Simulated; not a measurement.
# Hg2Sm2Cs2Se6, PBE: a self-consistent calculation at fixed positions

Program: an electronic-structure code (development build), plane waves with its own PAW datasets. The cell matches entry 4313802 of the Crystallography Open Database, at 1.048 times its volume per atom.

## Input

Lengths are in Å, energies in eV and positions fractional. Keys for the starting density, mixing and convergence are left out.

```yaml
crystal:
  lattice:
    - [4.377199, 0.0, 0.0]
    - [2.1886, -8.087, 0.0]
    - [0.0, 0.0, -11.352884]
  atoms:
    - { symbol: Hg, position: [0.45454, 0.09092, 0.75] }
    - { symbol: Hg, position: [0.54546, 0.90908, 0.25] }
    - { symbol: Sm, position: [0.0, 0.0, 0.0] }
    - { symbol: Sm, position: [0.0, 0.0, 0.5] }
    - { symbol: Cs, position: [0.74311, 0.51378, 0.75] }
    - { symbol: Cs, position: [0.25689, 0.48622, 0.25] }
    - { symbol: Se, position: [0.37732, 0.24536, 0.95434] }
    - { symbol: Se, position: [0.62268, 0.75464, 0.45434] }
    - { symbol: Se, position: [0.62268, 0.75464, 0.04566] }
    - { symbol: Se, position: [0.37732, 0.24536, 0.54566] }
    - { symbol: Se, position: [0.06084, 0.87832, 0.75] }
    - { symbol: Se, position: [0.93916, 0.12168, 0.25] }
kpoints:
  mp_grid: { grid: [4, 3, 2], shift: [0.0, 0.5, 0.5] }
magnetization:
  spin_polarized: false
scf:
  occupations: { method: fermi_dirac }
  lower_state_search: "off"
hamiltonian:
  pseudopotentials: { kind: paw }
  xc: pbe
basis:
  ecutwfc: 420
```

## Result

- Free energy: -88277.5668 eV per cell, -7356.4639 eV per atom (its zero depends on the PAW datasets)
- Energy extrapolated to zero smearing: -88276.7508 eV per cell
- Valence electrons: 186
- k-points at the start of the run: 7
- Spin: not polarised

Electrons near each atom are the smooth valence density's integral over a sphere (radii in Å: Hg 1.40, Sm 1.40, Cs 1.40, Se 1.40). The spheres may overlap, only waves up to 11 Å⁻¹ are summed, and the values aren't ionic charges.

| Atom | Electrons |
|---|---|
| Hg 1 | 18.60 |
| Hg 2 | 18.60 |
| Sm 3 | 13.60 |
| Sm 4 | 13.60 |
| Cs 5 | 6.68 |
| Cs 6 | 6.68 |
| Se 7 | 15.00 |
| Se 8 | 15.00 |
| Se 9 | 15.00 |
| Se 10 | 15.00 |
| Se 11 | 15.01 |
| Se 12 | 15.01 |

Long-wave Fourier components of the smooth valence density, as its integral over the cell times exp(-iG·r), in electrons:

| h k l | d, Å | Re | Im |
|---|---|---|---|
| 0 1 0 | 8.087 | 68.5 | 0.00 |
| 0 1 1 | 6.587 | 14.5 | 0.00 |
| 0 1 -1 | 6.587 | -14.5 | 0.00 |
| 0 0 2 | 5.676 | -1.72 | 0.00 |
| 0 1 2 | 4.646 | -10.8 | 0.00 |
| 0 1 -2 | 4.646 | -10.8 | 0.00 |
| 1 0 0 | 4.225 | -21.0 | 0.00 |
| 1 1 0 | 4.225 | -21.0 | 0.00 |
| 0 2 0 | 4.043 | -6.43 | 0.00 |
| 1 0 1 | 3.960 | 18.7 | 0.00 |
| 1 0 -1 | 3.960 | -18.7 | 0.00 |
| 1 1 1 | 3.960 | -18.7 | 0.00 |
| 1 1 -1 | 3.960 | 18.7 | 0.00 |
| 0 2 1 | 3.809 | 4.03 | 0.00 |

This state isn't known to be the ground state.
